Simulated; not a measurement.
# Cu2CaS2, r2SCANh: a self-consistent calculation at fixed positions

Program: an electronic-structure code (development build), plane waves with its own PAW datasets. The cell matches entry 4001658 of the Crystallography Open Database, at 0.994 times its volume per atom.

## Input

Lengths are in Å, energies in eV and positions fractional. Keys for the starting density, mixing and convergence are left out.

```yaml
crystal:
  lattice:
    - [1.966309, 3.405748, 0.0]
    - [-1.966309, 3.405748, 0.0]
    - [0.0, 0.0, 6.51078]
  atoms:
    - { symbol: Cu, position: [0.3333, 0.3334, 0.37649], spin: 1.0 }
    - { symbol: Cu, position: [0.6667, 0.6666, 0.62351], spin: 1.0 }
    - { symbol: Ca, position: [0.0, 0.0, 0.0] }
    - { symbol: S, position: [0.3333, 0.3334, 0.7463] }
    - { symbol: S, position: [0.6667, 0.6666, 0.2537] }
kpoints:
  mp_grid: { grid: [3, 3, 2], shift: [0, 0, 0] }
magnetization:
  spin_polarized: true
scf:
  occupations: { method: fermi_dirac }
hamiltonian:
  pseudopotentials: { kind: paw }
  xc: r2scanh
basis:
  ecutwfc: 500
```

## Result

The hybrid ran on the mesh above. Its free energy and density were then corrected to a 5×5×3 mesh, by adding the change that an r2SCAN run showed between the two meshes.

- Free energy: -16899.4175 eV per cell, -3379.8835 eV per atom (its zero depends on the PAW datasets)
- Valence electrons: 60
- k-points at the start of the run: 8
- Spin: collinear, with every site's spin moment under 0.01 μB

Electrons near each atom are the smooth valence density's integral over a sphere (radii in Å: Cu 1.40, Ca 1.40, S 1.32). The spheres may overlap, only waves up to 11 Å⁻¹ are summed, and the values aren't ionic charges.

| Atom | Electrons |
|---|---|
| Cu 1 | 18.61 |
| Cu 2 | 18.61 |
| Ca 3 | 8.47 |
| S 4 | 5.52 |
| S 5 | 5.52 |

Long-wave Fourier components of the smooth valence density, as its integral over the cell times exp(-iG·r), in electrons:

| h k l | d, Å | Re | Im |
|---|---|---|---|
| 0 0 1 | 6.511 | -17.2 | 0.00 |
| 1 1 0 | 3.406 | -12.4 | 0.00 |
| 1 0 0 | 3.406 | -12.4 | 0.00 |
| 0 1 0 | 3.406 | -12.4 | 0.00 |
| 0 0 2 | 3.255 | 0.47 | 0.00 |
| 1 0 1 | 3.018 | 2.95 | 0.00 |
| 1 0 -1 | 3.018 | 29.2 | 0.00 |
| 1 1 1 | 3.018 | 29.2 | 0.00 |
| 1 1 -1 | 3.018 | 2.95 | 0.00 |
| 0 1 1 | 3.018 | 2.97 | 0.00 |
| 0 1 -1 | 3.018 | 29.2 | 0.00 |
| 1 0 2 | 2.353 | 27.9 | 0.00 |
| 1 0 -2 | 2.353 | -16.5 | 0.00 |
| 1 1 2 | 2.353 | -16.5 | 0.00 |

This state isn't known to be the ground state.
